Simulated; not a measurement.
# V6Pd2, a composed functional: a self-consistent calculation at fixed positions

Program: an electronic-structure code (development build), plane waves with its own PAW datasets. The cell is disordered. It was generated, and needn't be a real material.

## Input

Lengths are in Å, energies in eV and positions fractional. Keys for the starting density, mixing and convergence are left out.

```yaml
crystal:
  lattice:
    - [4.830421, -0.675036, 0.167363]
    - [-0.667607, 4.61707, -0.364594]
    - [0.018619, -0.645431, 5.785027]
  atoms:
    - { symbol: V, position: [0.881579, 0.585819, 0.106907] }
    - { symbol: V, position: [0.843261, 0.037106, 0.938621] }
    - { symbol: V, position: [0.202127, 0.732345, 0.75875] }
    - { symbol: V, position: [0.356567, 0.245742, 0.624444] }
    - { symbol: V, position: [0.421767, 0.75552, 0.183092] }
    - { symbol: V, position: [0.749517, 0.706354, 0.536088] }
    - { symbol: Pd, position: [0.378458, 0.211336, 0.045775] }
    - { symbol: Pd, position: [0.797577, 0.187771, 0.39373] }
kpoints:
  mp_grid: { grid: [4, 4, 3], shift: [0.0, 0.0, 0.5] }
magnetization:
  spin_polarized: false
scf:
  occupations: { method: fermi_dirac }
  lower_state_search: "off"
hamiltonian:
  pseudopotentials: { kind: paw }
  xc: { exchange: r2scan, correlation: pbe }
basis:
  ecutwfc: 500
```

## Result

- Free energy: -31466.0005 eV per cell, -3933.2501 eV per atom (its zero depends on the PAW datasets)
- Energy extrapolated to zero smearing: -31465.8141 eV per cell
- Valence electrons: 114
- k-points at the start of the run: 26
- Spin: not polarised

Electrons near each atom are the smooth valence density's integral over a sphere (radii in Å: V 1.40, Pd 1.40). The spheres may overlap, only waves up to 11 Å⁻¹ are summed, and the values aren't ionic charges.

| Atom | Electrons |
|---|---|
| V 1 | 12.40 |
| V 2 | 12.35 |
| V 3 | 12.31 |
| V 4 | 12.11 |
| V 5 | 12.38 |
| V 6 | 12.36 |
| Pd 7 | 17.68 |
| Pd 8 | 17.57 |

Long-wave Fourier components of the smooth valence density, as the integral over the cell of the density times exp(-iG·r), in electrons:

| h k l | d, Å | Re | Im |
|---|---|---|---|
| 0 0 1 | 5.718 | 8.31 | -5.57 |
| 1 0 0 | 4.684 | -5.50 | 7.18 |
| 0 1 0 | 4.418 | 6.92 | -4.24 |
| 0 1 -1 | 3.847 | 7.51 | -1.46 |
| 1 -1 0 | 3.776 | -0.69 | -5.58 |
| 1 0 1 | 3.624 | 13.3 | -8.50 |
| 1 0 -1 | 3.623 | -15.4 | -16.9 |
| 1 -1 1 | 3.401 | 5.74 | 2.83 |
| 0 1 1 | 3.226 | 0.09 | 3.77 |
| 1 -1 -1 | 2.949 | -7.19 | -14.0 |
| 0 0 2 | 2.859 | 13.5 | -14.0 |
| 1 1 0 | 2.846 | -3.55 | 9.47 |
| 1 1 -1 | 2.675 | 8.33 | 3.66 |
| 0 1 -2 | 2.626 | -3.66 | -31.0 |

This state isn't known to be the ground state.
